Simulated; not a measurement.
# Ir4Se8, a composed functional: a self-consistent calculation at fixed positions

Program: an electronic-structure code (development build), plane waves with its own PAW datasets. The cell is a known structure type with other elements put in, at an estimated volume. It was generated, and needn't be a real material.

## Input

Lengths are in Å, energies in eV and positions fractional. Keys for the starting density, mixing and convergence are left out.

```yaml
crystal:
  lattice:
    - [6.020302, 0.0, 0.0]
    - [0.0, 6.020302, 0.0]
    - [0.0, 0.0, 6.020302]
  atoms:
    - { symbol: Ir, position: [0.0, 0.0, 0.0] }
    - { symbol: Ir, position: [0.5, 0.0, 0.5] }
    - { symbol: Ir, position: [0.5, 0.5, 0.0] }
    - { symbol: Ir, position: [0.0, 0.5, 0.5] }
    - { symbol: Se, position: [0.375, 0.375, 0.375] }
    - { symbol: Se, position: [0.125, 0.625, 0.875] }
    - { symbol: Se, position: [0.875, 0.125, 0.625] }
    - { symbol: Se, position: [0.625, 0.875, 0.125] }
    - { symbol: Se, position: [0.625, 0.625, 0.625] }
    - { symbol: Se, position: [0.875, 0.375, 0.125] }
    - { symbol: Se, position: [0.125, 0.875, 0.375] }
    - { symbol: Se, position: [0.375, 0.125, 0.875] }
kpoints:
  mp_grid: { grid: [3, 3, 3], shift: [0.5, 0.5, 0.5] }
magnetization:
  spin_polarized: false
scf:
  occupations: { method: fermi_dirac, width: 0.058 }
  lower_state_search: "off"
hamiltonian:
  pseudopotentials: { kind: paw }
  xc: { exchange: r2scan, correlation: pbesol }
basis:
  ecutwfc: 500
```

## Result

- Free energy: -91723.4665 eV per cell, -7643.6222 eV per atom (its zero depends on the PAW datasets)
- Energy extrapolated to zero smearing: -91723.4029 eV per cell
- Valence electrons: 196
- k-points at the start of the run: 4
- Spin: not polarised

Electrons near each atom are the smooth valence density's integral over a sphere (radii in Å: Ir 1.40, Se 1.40). The spheres may overlap, only waves up to 11 Å⁻¹ are summed, and the values aren't ionic charges.

| Atom | Electrons |
|---|---|
| Ir 1 | 16.16 |
| Ir 2 | 16.16 |
| Ir 3 | 16.16 |
| Ir 4 | 16.16 |
| Se 5 | 15.28 |
| Se 6 | 15.28 |
| Se 7 | 15.28 |
| Se 8 | 15.28 |
| Se 9 | 15.28 |
| Se 10 | 15.28 |
| Se 11 | 15.28 |
| Se 12 | 15.28 |

Long-wave Fourier components of the smooth valence density, as its integral over the cell times exp(-iG·r), in electrons:

| h k l | d, Å | Re | Im |
|---|---|---|---|
| 1 1 1 | 3.476 | 11.9 | 0.00 |
| 1 1 -1 | 3.476 | 11.9 | 0.00 |
| 1 -1 1 | 3.476 | 11.9 | 0.00 |
| 1 -1 -1 | 3.476 | 11.9 | 0.00 |
| 0 0 2 | 3.010 | 40.0 | 0.00 |
| 0 2 0 | 3.010 | 40.0 | 0.00 |
| 2 0 0 | 3.010 | 40.0 | 0.00 |
| 0 2 1 | 2.692 | 56.9 | 0.00 |
| 0 2 -1 | 2.692 | -56.9 | 0.00 |
| 1 0 2 | 2.692 | 56.9 | 0.00 |
| 1 0 -2 | 2.692 | -56.9 | 0.00 |
| 2 1 0 | 2.692 | 56.9 | 0.00 |
| 2 -1 0 | 2.692 | -56.9 | 0.00 |
| 1 1 2 | 2.458 | -37.6 | 0.00 |

This state isn't known to be the ground state.
